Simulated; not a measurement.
# K2LiAlF6, HSE06: a self-consistent calculation at fixed positions

Program: an electronic-structure code (development build), plane waves with its own PAW datasets. The cell is strained, with displaced atoms. It was generated, and needn't be a real material.

## Input

Lengths are in Å, energies in eV and positions fractional. Keys for the starting density, mixing and convergence are left out.

```yaml
crystal:
  lattice:
    - [-0.00695, 3.773564, 3.834504]
    - [3.951146, -0.031889, 3.859444]
    - [3.961959, 3.809316, -0.042702]
  atoms:
    - { symbol: K, position: [0.250676, 0.263564, 0.242206] }
    - { symbol: K, position: [0.769253, 0.751503, 0.743577] }
    - { symbol: Li, position: [0.524743, 0.496691, 0.497233] }
    - { symbol: Al, position: [0.025174, 0.999982, 0.004807] }
    - { symbol: F, position: [0.767138, 0.248663, 0.231977] }
    - { symbol: F, position: [0.214924, 0.767156, 0.24291] }
    - { symbol: F, position: [0.225843, 0.765301, 0.783988] }
    - { symbol: F, position: [0.782657, 0.228402, 0.775646] }
    - { symbol: F, position: [0.225368, 0.241307, 0.757716] }
    - { symbol: F, position: [0.768981, 0.765377, 0.227381] }
kpoints:
  mp_grid: { grid: [2, 2, 2], shift: [0, 0, 0] }
magnetization:
  spin_polarized: false
scf:
  occupations: { method: fermi_dirac }
hamiltonian:
  pseudopotentials: { kind: paw }
  xc: hse06
basis:
  ecutwfc: 420
```

## Result

The hybrid ran on the mesh above. Its free energy and density were then corrected to a 4×4×4 mesh, by adding the change that a PBE run showed between the two meshes.

- Free energy: -8684.2722 eV per cell, -868.4272 eV per atom (its zero depends on the PAW datasets)
- Valence electrons: 66
- k-points at the start of the run: 8
- Spin: not polarised

Electrons near each atom are the smooth valence density's integral over a sphere (radii in Å: K 1.40, Li 1.40, Al 1.40, F 0.96). The spheres may overlap, only waves up to 11 Å⁻¹ are summed, and the values aren't ionic charges.

| Atom | Electrons |
|---|---|
| K 1 | 7.89 |
| K 2 | 7.89 |
| Li 3 | 3.13 |
| Al 4 | 5.35 |
| F 5 | 6.80 |
| F 6 | 6.87 |
| F 7 | 6.82 |
| F 8 | 6.82 |
| F 9 | 6.84 |
| F 10 | 6.80 |

Long-wave Fourier components of the smooth valence density, as its integral over the cell times exp(-iG·r), in electrons:

| h k l | d, Å | Re | Im |
|---|---|---|---|
| 0 0 1 | 4.512 | 3.69 | -0.19 |
| 0 1 0 | 4.495 | 1.69 | -0.05 |
| 1 0 0 | 4.455 | 5.88 | 0.27 |
| 1 1 1 | 4.445 | 3.71 | 0.03 |
| 0 1 1 | 3.960 | 3.29 | 1.01 |
| 1 1 0 | 3.868 | 3.22 | 0.95 |
| 1 0 1 | 3.807 | 3.59 | 0.80 |
| 1 0 -1 | 2.773 | 1.39 | -1.12 |
| 1 2 1 | 2.761 | 1.04 | -0.54 |
| 1 1 2 | 2.746 | 1.59 | 2.74 |
| 1 -1 0 | 2.743 | 1.42 | -0.74 |
| 0 1 -1 | 2.737 | 1.06 | -0.81 |
| 2 1 1 | 2.690 | 1.64 | -2.61 |
| 0 1 2 | 2.382 | -2.92 | 0.42 |

This state isn't known to be the ground state.
